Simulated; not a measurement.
# S9, a composed functional: a self-consistent calculation at fixed positions

Program: an electronic-structure code (development build), plane waves with its own PAW datasets. The cell is strained, with displaced atoms. It was generated, and needn't be a real material.

## Input

Lengths are in Å, energies in eV and positions fractional. Keys for the starting density, mixing and convergence are left out.

```yaml
crystal:
  lattice:
    - [3.507463, 6.121841, -0.034013]
    - [-3.531889, 6.135943, -0.028193]
    - [-0.003532, -0.021795, 4.262735]
  atoms:
    - { symbol: S, position: [0.778255, 0.527512, 0.618443] }
    - { symbol: S, position: [0.689219, 0.778436, 0.271856] }
    - { symbol: S, position: [0.536675, 0.690116, 0.944874] }
    - { symbol: S, position: [0.306264, 0.464637, 0.397108] }
    - { symbol: S, position: [0.460288, 0.232558, 0.732065] }
    - { symbol: S, position: [0.231578, 0.307132, 0.043939] }
    - { symbol: S, position: [0.876382, 0.121999, 0.167592] }
    - { symbol: S, position: [0.004826, 0.876683, 0.836726] }
    - { symbol: S, position: [0.12804, 0.99369, 0.497581] }
kpoints:
  mp_grid: { grid: [3, 3, 4], shift: [0.0, 0.0, 0.5] }
magnetization:
  spin_polarized: false
scf:
  occupations: { method: gaussian, width: 0.0151 }
  lower_state_search: "off"
hamiltonian:
  pseudopotentials: { kind: paw }
  xc: { exchange: b88, correlation: lyp }
basis:
  ecutwfc: 420
```

## Result

- Free energy: -8157.0727 eV per cell, -906.3414 eV per atom (its zero depends on the PAW datasets)
- Energy extrapolated to zero smearing: -8157.0727 eV per cell
- Valence electrons: 54
- k-points at the start of the run: 18
- Spin: not polarised

Electrons near each atom are the smooth valence density's integral over a sphere (radii in Å: S 1.32). The spheres may overlap, only waves up to 11 Å⁻¹ are summed, and the values aren't ionic charges.

| Atom | Electrons |
|---|---|
| S 1 | 5.46 |
| S 2 | 5.48 |
| S 3 | 5.57 |
| S 4 | 5.56 |
| S 5 | 5.70 |
| S 6 | 5.65 |
| S 7 | 5.53 |
| S 8 | 5.53 |
| S 9 | 5.51 |

Long-wave Fourier components of the smooth valence density, as its integral over the cell times exp(-iG·r), in electrons:

| h k l | d, Å | Re | Im |
|---|---|---|---|
| 1 1 0 | 6.129 | 0.41 | 0.16 |
| 0 1 0 | 6.115 | 0.18 | -0.08 |
| 1 0 0 | 6.094 | 0.16 | -0.42 |
| 0 0 1 | 4.263 | 0.50 | 0.44 |
| 1 2 0 | 3.540 | 14.3 | 0.88 |
| 2 1 0 | 3.527 | 14.5 | -0.80 |
| 1 -1 0 | 3.520 | 13.9 | 0.53 |
| 1 1 -1 | 3.516 | -0.74 | -0.52 |
| 1 0 -1 | 3.504 | -1.59 | 1.89 |
| 0 1 -1 | 3.503 | 1.68 | 0.57 |
| 0 1 1 | 3.491 | 1.33 | -0.71 |
| 1 1 1 | 3.483 | -1.21 | 1.57 |
| 1 0 1 | 3.482 | -0.28 | -0.40 |
| 2 2 0 | 3.064 | -1.26 | -0.26 |

This state isn't known to be the ground state.
